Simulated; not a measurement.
# Sr2F2Cl2, PBE: a self-consistent calculation at fixed positions

Program: an electronic-structure code (development build), plane waves with its own PAW datasets. The cell is strained, with displaced atoms. It was generated, and needn't be a real material.

## Input

Lengths are in Å, energies in eV and positions fractional. Keys for the starting density, mixing and convergence are left out.

```yaml
crystal:
  lattice:
    - [4.230655, 0.044445, 0.008648]
    - [0.044445, 4.270165, 0.092901]
    - [0.014584, 0.156667, 7.123012]
  atoms:
    - { symbol: Sr, position: [0.240668, 0.276928, 0.231841] }
    - { symbol: Sr, position: [0.773205, 0.788565, 0.8007] }
    - { symbol: F, position: [0.797578, 0.245017, 0.007928] }
    - { symbol: F, position: [0.262442, 0.76059, 0.998002] }
    - { symbol: Cl, position: [0.29542, 0.239912, 0.656158] }
    - { symbol: Cl, position: [0.694602, 0.784109, 0.365006] }
kpoints:
  mp_grid: { grid: [4, 4, 3], shift: [0.5, 0.5, 0.5] }
magnetization:
  spin_polarized: false
scf:
  occupations: { method: fermi_dirac }
  lower_state_search: "off"
hamiltonian:
  pseudopotentials: { kind: paw }
  xc: pbe
basis:
  ecutwfc: 420
```

## Result

- Free energy: -10877.7079 eV per cell, -1812.9513 eV per atom (its zero depends on the PAW datasets)
- Energy extrapolated to zero smearing: -10877.7079 eV per cell
- Valence electrons: 48
- k-points at the start of the run: 24
- Spin: not polarised

Electrons near each atom are the smooth valence density's integral over a sphere (radii in Å: Sr 1.40, F 0.96, Cl 1.28). The spheres may overlap, only waves up to 11 Å⁻¹ are summed, and the values aren't ionic charges.

| Atom | Electrons |
|---|---|
| Sr 1 | 7.95 |
| Sr 2 | 7.98 |
| F 3 | 6.70 |
| F 4 | 6.70 |
| Cl 5 | 6.25 |
| Cl 6 | 6.25 |

Long-wave Fourier components of the smooth valence density, as its integral over the cell times exp(-iG·r), in electrons:

| h k l | d, Å | Re | Im |
|---|---|---|---|
| 0 0 1 | 7.118 | 9.53 | -0.08 |
| 0 1 0 | 4.266 | 2.51 | -0.21 |
| 1 0 0 | 4.230 | -0.51 | -0.43 |
| 0 1 1 | 3.732 | -4.07 | 2.49 |
| 1 0 1 | 3.642 | -0.45 | 0.93 |
| 1 0 -1 | 3.631 | 7.13 | 0.00 |
| 0 1 -1 | 3.591 | 4.18 | -1.06 |
| 0 0 2 | 3.559 | -0.02 | 1.89 |
| 1 1 0 | 3.035 | -5.26 | 0.33 |
| 1 -1 0 | 2.973 | 4.59 | 4.02 |
| 1 1 1 | 2.827 | 10.6 | -1.69 |
| 0 1 2 | 2.794 | -9.87 | 2.82 |
| 1 -1 -1 | 2.771 | -14.8 | 0.97 |
| 1 1 -1 | 2.759 | 14.4 | -1.77 |

This state isn't known to be the ground state.
